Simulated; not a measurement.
# S8P8, a composed functional: a self-consistent calculation at fixed positions

Program: an electronic-structure code (development build), plane waves with its own PAW datasets. The cell is disordered. It was generated, and needn't be a real material.

## Input

Lengths are in Å, energies in eV and positions fractional. Keys for the starting density, mixing and convergence are left out.

```yaml
crystal:
  lattice:
    - [6.648065, -0.095715, 0.363798]
    - [0.817322, 7.671168, -0.377202]
    - [-1.227657, -1.250819, 7.691992]
  atoms:
    - { symbol: S, position: [0.264729, 0.002803, 0.474593] }
    - { symbol: S, position: [0.524048, 0.657142, 0.562542] }
    - { symbol: P, position: [0.507347, 0.281015, 0.405689] }
    - { symbol: P, position: [0.838635, 0.622721, 0.84223] }
    - { symbol: P, position: [0.815797, 0.110453, 0.168245] }
    - { symbol: P, position: [0.193913, 0.253804, 0.125269] }
    - { symbol: S, position: [0.565447, 0.422255, 0.10724] }
    - { symbol: S, position: [0.393519, 0.302797, 0.750652] }
    - { symbol: S, position: [0.044441, 0.775494, 0.181213] }
    - { symbol: S, position: [0.076521, 0.927226, 0.877728] }
    - { symbol: S, position: [0.410473, 0.679328, 0.914919] }
    - { symbol: S, position: [0.857919, 0.258636, 0.866631] }
    - { symbol: P, position: [0.608147, 0.966393, 0.831835] }
    - { symbol: P, position: [0.115651, 0.566926, 0.443627] }
    - { symbol: P, position: [0.934305, 0.277947, 0.52692] }
    - { symbol: P, position: [0.690333, 0.90958, 0.404181] }
kpoints:
  mp_grid: { grid: [3, 3, 3], shift: [0.0, 0.5, 0.5] }
magnetization:
  spin_polarized: false
scf:
  occupations: { method: fermi_dirac }
  lower_state_search: "off"
hamiltonian:
  pseudopotentials: { kind: paw }
  xc:
    exchange: { pbe: { weight: 1.0, kappa: 0.981, mu: 0.2082 } }
    correlation: pbe
basis:
  ecutwfc: 420
```

## Result

- Free energy: -13226.2389 eV per cell, -826.6399 eV per atom (its zero depends on the PAW datasets)
- Energy extrapolated to zero smearing: -13226.0359 eV per cell
- Valence electrons: 88
- k-points at the start of the run: 14
- Spin: not polarised

Electrons near each atom are the smooth valence density's integral over a sphere (radii in Å: S 1.32, P 1.39). The spheres may overlap, only waves up to 11 Å⁻¹ are summed, and the values aren't ionic charges.

| Atom | Electrons |
|---|---|
| S 1 | 4.85 |
| S 2 | 4.88 |
| P 3 | 3.82 |
| P 4 | 3.74 |
| P 5 | 3.87 |
| P 6 | 3.74 |
| S 7 | 4.89 |
| S 8 | 4.84 |
| S 9 | 4.86 |
| S 10 | 4.88 |
| S 11 | 4.84 |
| S 12 | 4.90 |
| P 13 | 3.75 |
| P 14 | 3.74 |
| P 15 | 3.80 |
| P 16 | 3.74 |

Long-wave Fourier components of the smooth valence density, as its integral over the cell times exp(-iG·r), in electrons:

| h k l | d, Å | Re | Im |
|---|---|---|---|
| 0 0 1 | 7.667 | 2.45 | 3.65 |
| 0 1 0 | 7.514 | 1.41 | -3.43 |
| 1 0 0 | 6.610 | -2.64 | 0.69 |
| 0 1 -1 | 6.055 | 0.91 | 1.66 |
| 1 0 -1 | 5.224 | 5.18 | 7.54 |
| 1 1 0 | 5.141 | 8.78 | 0.83 |
| 0 1 1 | 4.869 | -1.84 | -1.03 |
| 1 0 1 | 4.814 | 2.95 | -0.71 |
| 1 -1 0 | 4.802 | 3.90 | -0.49 |
| 1 1 -1 | 4.760 | 1.30 | 3.75 |
| 1 -1 1 | 4.219 | -0.08 | -1.51 |
| 1 -1 -1 | 3.935 | 5.57 | -1.79 |
| 1 1 1 | 3.906 | 14.4 | 0.87 |
| 0 0 2 | 3.833 | 4.63 | 7.66 |

This state isn't known to be the ground state.
